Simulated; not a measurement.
# Ta2S9SrBa3, a composed functional: a self-consistent calculation at fixed positions

Program: an electronic-structure code (development build), plane waves with its own PAW datasets. The cell is a known structure type with other elements put in, then strained and with its atoms displaced. It was generated, and needn't be a real material.

## Input

Lengths are in Å, energies in eV and positions fractional. Keys for the starting density, mixing and convergence are left out.

```yaml
crystal:
  lattice:
    - [3.379295, 5.950095, -0.011299]
    - [-3.377041, 5.948793, 0.015494]
    - [-0.033638, 0.003041, 8.42214]
  atoms:
    - { symbol: Ta, position: [0.345483, 0.31736, 0.167368] }
    - { symbol: Ta, position: [0.676697, 0.667095, 0.841381] }
    - { symbol: S, position: [0.162608, 0.679477, 0.332577] }
    - { symbol: S, position: [0.171554, 0.166794, 0.321378] }
    - { symbol: S, position: [0.67806, 0.149126, 0.345628] }
    - { symbol: S, position: [0.823403, 0.359827, 0.683811] }
    - { symbol: S, position: [0.344003, 0.822956, 0.65841] }
    - { symbol: S, position: [0.836581, 0.831035, 0.66106] }
    - { symbol: Sr, position: [0.013183, 0.983633, 0.504033] }
    - { symbol: Ba, position: [0.996262, 0.012753, 0.00881] }
    - { symbol: S, position: [0.499545, 0.496455, 0.016186] }
    - { symbol: S, position: [0.009623, 0.507701, 0.9996] }
    - { symbol: S, position: [0.507852, 0.003648, 0.992639] }
    - { symbol: Ba, position: [0.334079, 0.324236, 0.662682] }
    - { symbol: Ba, position: [0.675158, 0.661061, 0.335907] }
kpoints:
  mp_grid: { grid: [3, 3, 2], shift: [0.0, 0.5, 0.0] }
magnetization:
  spin_polarized: false
scf:
  occupations: { method: fermi_dirac }
  lower_state_search: "off"
hamiltonian:
  pseudopotentials: { kind: paw }
  xc: { exchange: { rpw86: 0.5, rpbe: 0.5 }, correlation: lda }
basis:
  ecutwfc: 420
```

## Result

- Free energy: -50234.3452 eV per cell, -3348.9563 eV per atom (its zero depends on the PAW datasets)
- Energy extrapolated to zero smearing: -50234.3280 eV per cell
- Valence electrons: 120
- k-points at the start of the run: 10
- Spin: not polarised

Electrons near each atom are the smooth valence density's integral over a sphere (radii in Å: Ta 1.40, S 1.32, Sr 1.40, Ba 1.40). The spheres may overlap, only waves up to 11 Å⁻¹ are summed, and the values aren't ionic charges.

| Atom | Electrons |
|---|---|
| Ta 1 | 11.31 |
| Ta 2 | 11.36 |
| S 3 | 5.61 |
| S 4 | 5.60 |
| S 5 | 5.59 |
| S 6 | 5.62 |
| S 7 | 5.61 |
| S 8 | 5.61 |
| Sr 9 | 8.91 |
| Ba 10 | 7.34 |
| S 11 | 5.59 |
| S 12 | 5.63 |
| S 13 | 5.66 |
| Ba 14 | 7.33 |
| Ba 15 | 7.34 |

Long-wave Fourier components of the smooth valence density, as its integral over the cell times exp(-iG·r), in electrons:

| h k l | d, Å | Re | Im |
|---|---|---|---|
| 0 0 1 | 8.422 | 2.88 | -0.86 |
| 1 1 0 | 5.949 | -4.22 | 0.75 |
| 1 0 0 | 5.876 | -2.52 | 0.79 |
| 0 1 0 | 5.874 | -1.71 | 0.71 |
| 1 1 1 | 4.861 | 2.13 | -1.83 |
| 1 1 -1 | 4.858 | -21.2 | 0.60 |
| 0 1 1 | 4.835 | -21.3 | -3.34 |
| 1 0 -1 | 4.834 | 3.21 | 0.76 |
| 1 0 1 | 4.804 | -21.0 | 1.41 |
| 0 1 -1 | 4.802 | 2.47 | -0.83 |
| 0 0 2 | 4.211 | -1.61 | -0.88 |
| 1 1 2 | 3.438 | 23.0 | -0.21 |
| 1 1 -2 | 3.436 | -1.32 | 2.67 |
| 0 1 2 | 3.434 | -2.17 | 1.32 |

This state isn't known to be the ground state.
